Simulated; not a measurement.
# F11NaZr2Ag, PBE: a self-consistent calculation at fixed positions

Program: an electronic-structure code (development build), plane waves with its own PAW datasets. The cell is disordered. It was generated, and needn't be a real material.

## Input

Lengths are in Å, energies in eV and positions fractional. Keys for the starting density, mixing and convergence are left out.

```yaml
crystal:
  lattice:
    - [5.864761, 0.281606, 0.626671]
    - [0.37973, 7.03061, 1.111706]
    - [-0.085149, 1.256801, 6.135069]
  atoms:
    - { symbol: F, position: [0.014833, 0.019706, 0.015196] }
    - { symbol: F, position: [0.070842, 0.853163, 0.308602] }
    - { symbol: F, position: [0.333248, 0.872531, 0.789056] }
    - { symbol: F, position: [0.21654, 0.784198, 0.575268] }
    - { symbol: Na, position: [0.141343, 0.256824, 0.603134] }
    - { symbol: F, position: [0.379922, 0.527235, 0.673269] }
    - { symbol: F, position: [0.064137, 0.185712, 0.188967] }
    - { symbol: F, position: [0.735431, 0.948441, 0.947774] }
    - { symbol: Zr, position: [0.690074, 0.029434, 0.48082] }
    - { symbol: Zr, position: [0.896717, 0.579307, 0.90408] }
    - { symbol: F, position: [0.536646, 0.671818, 0.395034] }
    - { symbol: F, position: [0.199387, 0.745105, 0.084258] }
    - { symbol: F, position: [0.385003, 0.929924, 0.232098] }
    - { symbol: F, position: [0.694699, 0.270882, 0.762623] }
    - { symbol: Ag, position: [0.402966, 0.402079, 0.097835] }
kpoints:
  mp_grid: { grid: [3, 3, 3], shift: [0.5, 0.0, 0.0] }
magnetization:
  spin_polarized: false
scf:
  occupations: { method: fermi_dirac }
  lower_state_search: "off"
hamiltonian:
  pseudopotentials: { kind: paw }
  xc: pbe
basis:
  ecutwfc: 420
```

## Result

- Free energy: -26311.3988 eV per cell, -1754.0933 eV per atom (its zero depends on the PAW datasets)
- Energy extrapolated to zero smearing: -26311.1980 eV per cell
- Valence electrons: 129
- k-points at the start of the run: 14
- Spin: not polarised

Electrons near each atom are the smooth valence density's integral over a sphere (radii in Å: F 0.96, Na 1.40, Zr 1.40, Ag 1.40). The spheres may overlap, only waves up to 11 Å⁻¹ are summed, and the values aren't ionic charges.

| Atom | Electrons |
|---|---|
| F 1 | 6.52 |
| F 2 | 6.49 |
| F 3 | 6.53 |
| F 4 | 6.50 |
| Na 5 | 8.13 |
| F 6 | 6.54 |
| F 7 | 6.56 |
| F 8 | 6.51 |
| Zr 9 | 9.36 |
| Zr 10 | 9.39 |
| F 11 | 6.48 |
| F 12 | 6.53 |
| F 13 | 6.49 |
| F 14 | 6.56 |
| Ag 15 | 17.77 |

Long-wave Fourier components of the smooth valence density, as its integral over the cell times exp(-iG·r), in electrons:

| h k l | d, Å | Re | Im |
|---|---|---|---|
| 0 1 0 | 6.652 | 7.59 | 6.53 |
| 0 0 1 | 5.855 | 13.3 | -3.54 |
| 1 0 0 | 5.853 | -5.40 | -20.6 |
| 0 1 1 | 5.408 | -5.42 | -11.4 |
| 1 1 0 | 4.598 | 23.4 | 7.05 |
| 1 0 1 | 4.278 | -4.80 | 0.73 |
| 1 1 1 | 4.257 | 2.78 | 6.96 |
| 1 -1 0 | 4.215 | 5.69 | 7.97 |
| 1 0 -1 | 4.013 | 15.7 | -1.85 |
| 0 1 -1 | 3.797 | -8.24 | 3.22 |
| 1 -1 -1 | 3.737 | 10.3 | 4.11 |
| 0 2 1 | 3.442 | 19.3 | 8.96 |
| 0 2 0 | 3.326 | 0.74 | 16.0 |
| 1 1 -1 | 3.198 | 2.39 | 12.5 |

This state isn't known to be the ground state.
